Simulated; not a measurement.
# Pt2Pd2, PBE with spin-orbit coupling: a self-consistent calculation at fixed positions

Program: an electronic-structure code (development build), plane waves with its own PAW datasets. The cell is a known structure type with other elements put in, at an estimated volume. It was generated, and needn't be a real material.

## Input

Lengths are in Å, energies in eV and positions fractional. Keys for the starting density, mixing and convergence are left out.

```yaml
crystal:
  lattice:
    - [3.30577786, 0.0, 0.0]
    - [0.0, 3.30577786, 0.0]
    - [0.0, 0.0, 5.8068595]
  atoms:
    - { symbol: Pt, position: [0.5, 0.0, 0.0] }
    - { symbol: Pt, position: [0.0, 0.5, 0.5] }
    - { symbol: Pd, position: [0.0, 0.0, 0.25], spin: 1, spin_axis: [0.0, 0.0, 1.0] }
    - { symbol: Pd, position: [0.0, 0.0, 0.75], spin: 1, spin_axis: [0.0, 0.0, 1.0] }
kpoints:
  mp_grid: { grid: [5, 5, 3], shift: [0.0, 0.0, 0.0] }
magnetization:
  noncollinear: true
  spin_orbit: true
scf:
  occupations: { method: fermi_dirac }
hamiltonian:
  pseudopotentials: { kind: paw_fr }
  xc: pbe
basis:
  ecutwfc: 420
```

## Result

- Free energy: -39054.4745 eV per cell, -9763.6186 eV per atom (its zero depends on the PAW datasets)
- Energy extrapolated to zero smearing: -39054.4292 eV per cell
- Valence electrons: 72
- k-points at the start of the run: 12
- Spin: spinor wavefunctions, with every site's spin moment under 0.01 μB

Electrons near each atom are the smooth valence density's integral over a sphere (radii in Å: Pt 1.40, Pd 1.40). The spheres may overlap, only waves up to 11 Å⁻¹ are summed, and the values aren't ionic charges.

| Atom | Electrons |
|---|---|
| Pt 1 | 18.01 |
| Pt 2 | 18.01 |
| Pd 3 | 18.66 |
| Pd 4 | 18.66 |

Long-wave Fourier components of the smooth valence density, as its integral over the cell times exp(-iG·r), in electrons:

| h k l | d, Å | Re | Im |
|---|---|---|---|
| 0 1 0 | 3.306 | 24.7 | 0.00 |
| 1 0 0 | 3.306 | 24.7 | 0.00 |
| 0 0 2 | 2.903 | -1.52 | 0.00 |
| 0 1 1 | 2.873 | 20.8 | 0.00 |
| 0 1 -1 | 2.873 | 20.8 | 0.00 |
| 1 0 1 | 2.873 | -20.8 | 0.00 |
| 1 0 -1 | 2.873 | -20.8 | 0.00 |
| 1 1 0 | 2.337 | 2.05 | 0.00 |
| 1 -1 0 | 2.337 | 2.05 | 0.00 |
| 0 1 2 | 2.182 | -16.8 | 0.00 |
| 0 1 -2 | 2.182 | -16.8 | 0.00 |
| 1 0 2 | 2.182 | -16.8 | 0.00 |
| 1 0 -2 | 2.182 | -16.8 | 0.00 |
| 1 1 2 | 1.821 | -23.4 | 0.00 |

This state isn't known to be the ground state.
